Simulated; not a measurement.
# PdHgSb6Rb2, r2SCAN: a self-consistent calculation at fixed positions

Program: an electronic-structure code (development build), plane waves with its own PAW datasets. The cell is a known structure type with other elements put in, at an estimated volume. It was generated, and needn't be a real material.

## Input

Lengths are in Å, energies in eV and positions fractional. Keys for the starting density, mixing and convergence are left out.

```yaml
crystal:
  lattice:
    - [0.0, 7.42446161, 0.0]
    - [7.42446161, 0.0, 0.0]
    - [3.7122303, 3.7122303, -5.43148461]
  atoms:
    - { symbol: Pd, position: [0.0, 0.0, 0.0] }
    - { symbol: Hg, position: [0.5, 0.5, 0.0] }
    - { symbol: Sb, position: [0.288, 0.288, 0.424] }
    - { symbol: Sb, position: [0.712, 0.712, 0.576] }
    - { symbol: Rb, position: [0.75, 0.25, 0.5] }
    - { symbol: Rb, position: [0.25, 0.75, 0.5] }
    - { symbol: Sb, position: [0.218, 0.218, 0.0] }
    - { symbol: Sb, position: [0.218, 0.782, 0.0] }
    - { symbol: Sb, position: [0.782, 0.782, 0.0] }
    - { symbol: Sb, position: [0.782, 0.218, 0.0] }
kpoints:
  mp_grid: { grid: [3, 3, 4], shift: [0.0, 0.0, 0.0] }
magnetization:
  spin_polarized: false
scf:
  occupations: { method: tetrahedron }
  lower_state_search: "off"
hamiltonian:
  pseudopotentials: { kind: paw }
  xc: r2scan
basis:
  ecutwfc: 500
```

## Result

- Free energy: -66357.1962 eV per cell, -6635.7196 eV per atom (its zero depends on the PAW datasets)
- Valence electrons: 146
- k-points at the start of the run: 14
- Spin: not polarised

Electrons near each atom are the smooth valence density's integral over a sphere (radii in Å: Pd 1.40, Hg 1.40, Sb 1.40, Rb 1.40). The spheres may overlap, only waves up to 11 Å⁻¹ are summed, and the values aren't ionic charges.

| Atom | Electrons |
|---|---|
| Pd 1 | 18.29 |
| Hg 2 | 19.18 |
| Sb 3 | 13.26 |
| Sb 4 | 13.26 |
| Rb 5 | 7.49 |
| Rb 6 | 7.49 |
| Sb 7 | 13.22 |
| Sb 8 | 13.22 |
| Sb 9 | 13.22 |
| Sb 10 | 13.22 |

Long-wave Fourier components of the smooth valence density, as its integral over the cell times exp(-iG·r), in electrons:

| h k l | d, Å | Re | Im |
|---|---|---|---|
| 0 1 1 | 6.130 | 2.63 | 0.00 |
| 1 0 0 | 6.130 | 2.64 | 0.00 |
| 1 0 1 | 6.130 | 2.63 | 0.00 |
| 0 1 0 | 6.130 | 2.64 | 0.00 |
| 0 0 1 | 5.431 | 46.5 | 0.00 |
| 1 1 1 | 5.250 | 45.5 | 0.00 |
| 1 -1 0 | 5.250 | 45.5 | 0.00 |
| 1 1 0 | 3.775 | 21.7 | 0.00 |
| 1 1 2 | 3.775 | 21.8 | 0.00 |
| 1 -1 1 | 3.775 | 21.8 | 0.00 |
| 1 -1 -1 | 3.775 | 21.8 | 0.00 |
| 0 2 1 | 3.712 | 20.9 | 0.00 |
| 2 0 1 | 3.712 | 20.9 | 0.00 |
| 0 1 2 | 3.255 | 19.1 | 0.00 |

This state isn't known to be the ground state.
